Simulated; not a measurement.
# In2Tl2I4, a composed functional: a self-consistent calculation at fixed positions

Program: an electronic-structure code (development build), plane waves with its own PAW datasets. The cell is a known structure type with other elements put in, at an estimated volume. It was generated, and needn't be a real material.

## Input

Lengths are in Å, energies in eV and positions fractional. Keys for the starting density, mixing and convergence are left out.

```yaml
crystal:
  lattice:
    - [-4.396039, 4.396039, 3.727515]
    - [4.396039, -4.396039, 3.727515]
    - [4.396039, 4.396039, -3.727515]
  atoms:
    - { symbol: In, position: [0.75, 0.25, 0.5] }
    - { symbol: In, position: [0.25, 0.75, 0.5] }
    - { symbol: Tl, position: [0.25, 0.25, 0.0] }
    - { symbol: Tl, position: [0.75, 0.75, 0.0] }
    - { symbol: I, position: [0.6714, 0.1714, 0.8428] }
    - { symbol: I, position: [0.1714, 0.3286, 0.5] }
    - { symbol: I, position: [0.3286, 0.8286, 0.1572] }
    - { symbol: I, position: [0.8286, 0.6714, 0.5] }
kpoints:
  mp_grid: { grid: [3, 3, 3], shift: [0.0, 0.0, 0.0] }
magnetization:
  spin_polarized: false
scf:
  occupations: { method: cold, width: 0.259 }
  lower_state_search: "off"
hamiltonian:
  pseudopotentials: { kind: paw }
  xc: { exchange: { rpbe: 0.81, rpw86: 0.19 }, correlation: pbe }
basis:
  ecutwfc: 420
```

## Result

- Free energy: -64293.4110 eV per cell, -8036.6764 eV per atom (its zero depends on the PAW datasets)
- Energy extrapolated to zero smearing: -64293.4085 eV per cell
- Valence electrons: 120
- k-points at the start of the run: 6
- Spin: not polarised

Electrons near each atom are the smooth valence density's integral over a sphere (radii in Å: In 1.40, Tl 1.40, I 1.40). The spheres may overlap, only waves up to 11 Å⁻¹ are summed, and the values aren't ionic charges.

| Atom | Electrons |
|---|---|
| In 1 | 11.56 |
| In 2 | 11.56 |
| Tl 3 | 11.13 |
| Tl 4 | 11.13 |
| I 5 | 15.15 |
| I 6 | 15.15 |
| I 7 | 15.15 |
| I 8 | 15.15 |

Long-wave Fourier components of the smooth valence density, as its integral over the cell times exp(-iG·r), in electrons:

| h k l | d, Å | Re | Im |
|---|---|---|---|
| 0 0 1 | 6.217 | -13.8 | 0.00 |
| 1 -1 0 | 6.217 | -13.8 | 0.00 |
| 1 -1 1 | 4.396 | 9.44 | 0.00 |
| 1 -1 -1 | 4.396 | 9.44 | 0.00 |
| 1 1 -1 | 3.728 | 13.2 | 0.00 |
| 0 1 1 | 3.478 | 33.5 | 0.00 |
| 0 1 -2 | 3.478 | -33.5 | 0.00 |
| 1 0 1 | 3.478 | -33.5 | 0.00 |
| 1 0 -2 | 3.478 | 33.5 | 0.00 |
| 1 -2 0 | 3.478 | -33.5 | 0.00 |
| 1 -2 1 | 3.478 | 33.5 | 0.00 |
| 2 -1 0 | 3.478 | 33.5 | 0.00 |
| 2 -1 -1 | 3.478 | -33.5 | 0.00 |
| 0 2 -1 | 3.197 | -8.28 | 0.00 |

This state isn't known to be the ground state.
